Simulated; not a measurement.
# CaTl, LDA with spin-orbit coupling: a self-consistent calculation at fixed positions

Program: an electronic-structure code (development build), plane waves with its own PAW datasets. The cell matches entry 9008809 of the Crystallography Open Database, at 0.981 times its volume per atom.

## Input

Lengths are in Å, energies in eV and positions fractional. Keys for the starting density, mixing and convergence are left out.

```yaml
crystal:
  lattice:
    - [3.82282, 0.0, 0.0]
    - [0.0, 3.82282, 0.0]
    - [0.0, 0.0, 3.82282]
  atoms:
    - { symbol: Ca, position: [0.0, 0.0, 0.0] }
    - { symbol: Tl, position: [0.5, 0.5, 0.5] }
kpoints:
  mp_grid: { grid: [5, 5, 5], shift: [0.5, 0.5, 0.5] }
magnetization:
  noncollinear: true
  spin_orbit: true
scf:
  occupations: { method: cold, width: 0.1068 }
hamiltonian:
  pseudopotentials: { kind: paw_fr }
  xc: lda
basis:
  ecutwfc: 420
```

## Result

- Free energy: -12954.6040 eV per cell, -6477.3020 eV per atom (its zero depends on the PAW datasets)
- Energy extrapolated to zero smearing: -12954.6018 eV per cell
- Valence electrons: 23
- k-points at the start of the run: 10
- Spin: spinor wavefunctions, with every site's spin moment under 0.01 μB

Electrons near each atom are the smooth valence density's integral over a sphere (radii in Å: Ca 1.40, Tl 1.40). The spheres may overlap, only waves up to 11 Å⁻¹ are summed, and the values aren't ionic charges.

| Atom | Electrons |
|---|---|
| Ca 1 | 8.44 |
| Tl 2 | 11.38 |

Long-wave Fourier components of the smooth valence density, as its integral over the cell times exp(-iG·r), in electrons:

| h k l | d, Å | Re | Im |
|---|---|---|---|
| 0 0 1 | 3.823 | -2.01 | 0.00 |
| 0 1 0 | 3.823 | -2.01 | 0.00 |
| 1 0 0 | 3.823 | -2.01 | 0.00 |
| 0 1 1 | 2.703 | 11.1 | 0.00 |
| 0 1 -1 | 2.703 | 11.1 | 0.00 |
| 1 0 1 | 2.703 | 11.1 | 0.00 |
| 1 0 -1 | 2.703 | 11.1 | 0.00 |
| 1 1 0 | 2.703 | 11.1 | 0.00 |
| 1 -1 0 | 2.703 | 11.1 | 0.00 |
| 1 1 1 | 2.207 | -0.29 | 0.00 |
| 1 1 -1 | 2.207 | -0.29 | 0.00 |
| 1 -1 1 | 2.207 | -0.29 | 0.00 |
| 1 -1 -1 | 2.207 | -0.29 | 0.00 |
| 0 0 2 | 1.911 | 6.76 | 0.00 |

This state isn't known to be the ground state.
